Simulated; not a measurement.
# ZnScBe6Sr2, r2SCAN: a self-consistent calculation at fixed positions

Program: an electronic-structure code (development build), plane waves with its own PAW datasets. The cell is a known structure type with other elements put in, at an estimated volume. It was generated, and needn't be a real material.

## Input

Lengths are in Å, energies in eV and positions fractional. Keys for the starting density, mixing and convergence are left out.

```yaml
crystal:
  lattice:
    - [0.0, 4.021148, 4.021148]
    - [4.021148, 0.0, 4.021148]
    - [4.021148, 4.021148, 0.0]
  atoms:
    - { symbol: Zn, position: [0.5, 0.5, 0.5] }
    - { symbol: Sc, position: [0.0, 0.0, 0.0] }
    - { symbol: Be, position: [0.725, 0.275, 0.275] }
    - { symbol: Be, position: [0.275, 0.725, 0.275] }
    - { symbol: Be, position: [0.275, 0.725, 0.725] }
    - { symbol: Be, position: [0.725, 0.275, 0.725] }
    - { symbol: Be, position: [0.275, 0.275, 0.725] }
    - { symbol: Be, position: [0.725, 0.725, 0.275] }
    - { symbol: Sr, position: [0.25, 0.25, 0.25] }
    - { symbol: Sr, position: [0.75, 0.75, 0.75] }
kpoints:
  mp_grid: { grid: [4, 4, 4], shift: [0.0, 0.0, 0.0] }
magnetization:
  spin_polarized: false
scf:
  occupations: { method: fermi_dirac, width: 0.032 }
  lower_state_search: "off"
hamiltonian:
  pseudopotentials: { kind: paw }
  xc: r2scan
basis:
  ecutwfc: 500
```

## Result

- Free energy: -13120.0758 eV per cell, -1312.0076 eV per atom (its zero depends on the PAW datasets)
- Energy extrapolated to zero smearing: -13120.0550 eV per cell
- Valence electrons: 55
- k-points at the start of the run: 8
- Spin: not polarised

Electrons near each atom are the smooth valence density's integral over a sphere (radii in Å: Zn 1.40, Sc 1.40, Be 1.31, Sr 1.40). The spheres may overlap, only waves up to 11 Å⁻¹ are summed, and the values aren't ionic charges.

| Atom | Electrons |
|---|---|
| Zn 1 | 13.09 |
| Sc 2 | 10.27 |
| Be 3 | 2.47 |
| Be 4 | 2.47 |
| Be 5 | 2.47 |
| Be 6 | 2.47 |
| Be 7 | 2.47 |
| Be 8 | 2.47 |
| Sr 9 | 8.32 |
| Sr 10 | 8.32 |

Long-wave Fourier components of the smooth valence density, as its integral over the cell times exp(-iG·r), in electrons:

| h k l | d, Å | Re | Im |
|---|---|---|---|
| 0 0 1 | 4.643 | -2.78 | 0.00 |
| 0 1 0 | 4.643 | -2.78 | 0.00 |
| 1 0 0 | 4.643 | -2.78 | 0.00 |
| 1 1 1 | 4.643 | -2.78 | 0.00 |
| 0 1 1 | 4.021 | 7.20 | 0.00 |
| 1 0 1 | 4.021 | 7.20 | 0.00 |
| 1 1 0 | 4.021 | 7.20 | 0.00 |
| 0 1 -1 | 2.843 | 22.1 | 0.00 |
| 1 0 -1 | 2.843 | 22.1 | 0.00 |
| 1 1 2 | 2.843 | 22.1 | 0.00 |
| 1 2 1 | 2.843 | 22.1 | 0.00 |
| 1 -1 0 | 2.843 | 22.1 | 0.00 |
| 2 1 1 | 2.843 | 22.1 | 0.00 |
| 0 1 2 | 2.425 | -2.13 | 0.00 |

This state isn't known to be the ground state.
